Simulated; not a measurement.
# Cu4S8Tm4, a composed functional: a self-consistent calculation at fixed positions

Program: an electronic-structure code (development build), plane waves with its own PAW datasets. The cell is strained, with displaced atoms. It was generated, and needn't be a real material.

## Input

Lengths are in Å, energies in eV and positions fractional. Keys for the starting density, mixing and convergence are left out.

```yaml
crystal:
  lattice:
    - [13.469924, -0.109579, -0.062739]
    - [-0.032549, 4.030867, 0.021708]
    - [-0.029593, 0.034471, 6.397483]
  atoms:
    - { symbol: Cu, position: [0.443138, 0.252904, 0.398962] }
    - { symbol: Cu, position: [0.055602, 0.737136, 0.905122] }
    - { symbol: Cu, position: [0.945531, 0.224178, 0.102113] }
    - { symbol: Cu, position: [0.55656, 0.735565, 0.610992] }
    - { symbol: S, position: [0.454695, 0.259252, 0.782493] }
    - { symbol: S, position: [0.041246, 0.756139, 0.270977] }
    - { symbol: S, position: [0.962907, 0.245179, 0.731327] }
    - { symbol: S, position: [0.539774, 0.760883, 0.245008] }
    - { symbol: S, position: [0.291894, 0.266779, 0.236393] }
    - { symbol: S, position: [0.199122, 0.751282, 0.732363] }
    - { symbol: S, position: [0.789571, 0.257115, 0.266205] }
    - { symbol: S, position: [0.704954, 0.727524, 0.784912] }
    - { symbol: Tm, position: [0.134147, 0.246193, 0.50269] }
    - { symbol: Tm, position: [0.358202, 0.754074, 0.987183] }
    - { symbol: Tm, position: [0.639919, 0.305084, 0.003411] }
    - { symbol: Tm, position: [0.848752, 0.737187, 0.513192] }
kpoints:
  mp_grid: { grid: [2, 5, 3], shift: [0.0, 0.0, 0.0] }
magnetization:
  spin_polarized: false
scf:
  occupations: { method: fermi_dirac }
  lower_state_search: "off"
hamiltonian:
  pseudopotentials: { kind: paw }
  xc: { exchange: { rpw86: 0.46, pbe: 0.54 }, correlation: lda }
basis:
  ecutwfc: 420
```

## Result

- Free energy: -86196.7463 eV per cell, -5387.2966 eV per atom (its zero depends on the PAW datasets)
- Energy extrapolated to zero smearing: -86195.9026 eV per cell
- Valence electrons: 216
- k-points at the start of the run: 16
- Spin: not polarised

Electrons near each atom are the smooth valence density's integral over a sphere (radii in Å: Cu 1.40, S 1.32, Tm 1.40). The spheres may overlap, only waves up to 11 Å⁻¹ are summed, and the values aren't ionic charges.

| Atom | Electrons |
|---|---|
| Cu 1 | 18.38 |
| Cu 2 | 18.47 |
| Cu 3 | 18.37 |
| Cu 4 | 18.42 |
| S 5 | 5.42 |
| S 6 | 5.41 |
| S 7 | 5.43 |
| S 8 | 5.40 |
| S 9 | 5.46 |
| S 10 | 5.54 |
| S 11 | 5.50 |
| S 12 | 5.61 |
| Tm 13 | 20.88 |
| Tm 14 | 20.85 |
| Tm 15 | 20.98 |
| Tm 16 | 20.84 |

Long-wave Fourier components of the smooth valence density, as the integral over the cell of the density times exp(-iG·r), in electrons:

| h k l | d, Å | Re | Im |
|---|---|---|---|
| 1 0 0 | 13.468 | -0.12 | 0.91 |
| 2 0 0 | 6.734 | 37.4 | -1.96 |
| 0 0 1 | 6.397 | 1.42 | 3.25 |
| 1 0 -1 | 5.799 | -1.16 | -0.39 |
| 1 0 1 | 5.758 | -1.00 | -1.47 |
| 2 0 -1 | 4.659 | -22.2 | 0.43 |
| 2 0 1 | 4.617 | 25.1 | -0.15 |
| 3 0 0 | 4.489 | 0.98 | -6.13 |
| 0 1 0 | 4.030 | -8.00 | 1.06 |
| 1 -1 0 | 3.878 | 7.82 | -4.09 |
| 1 1 0 | 3.844 | 4.85 | -7.54 |
| 3 0 -1 | 3.691 | 87.0 | 6.50 |
| 3 0 1 | 3.659 | 86.2 | 3.52 |
| 2 -1 0 | 3.483 | 14.0 | 11.1 |

This state isn't known to be the ground state. Spin polarisation was switched off, and a magnetic state may lie much lower.
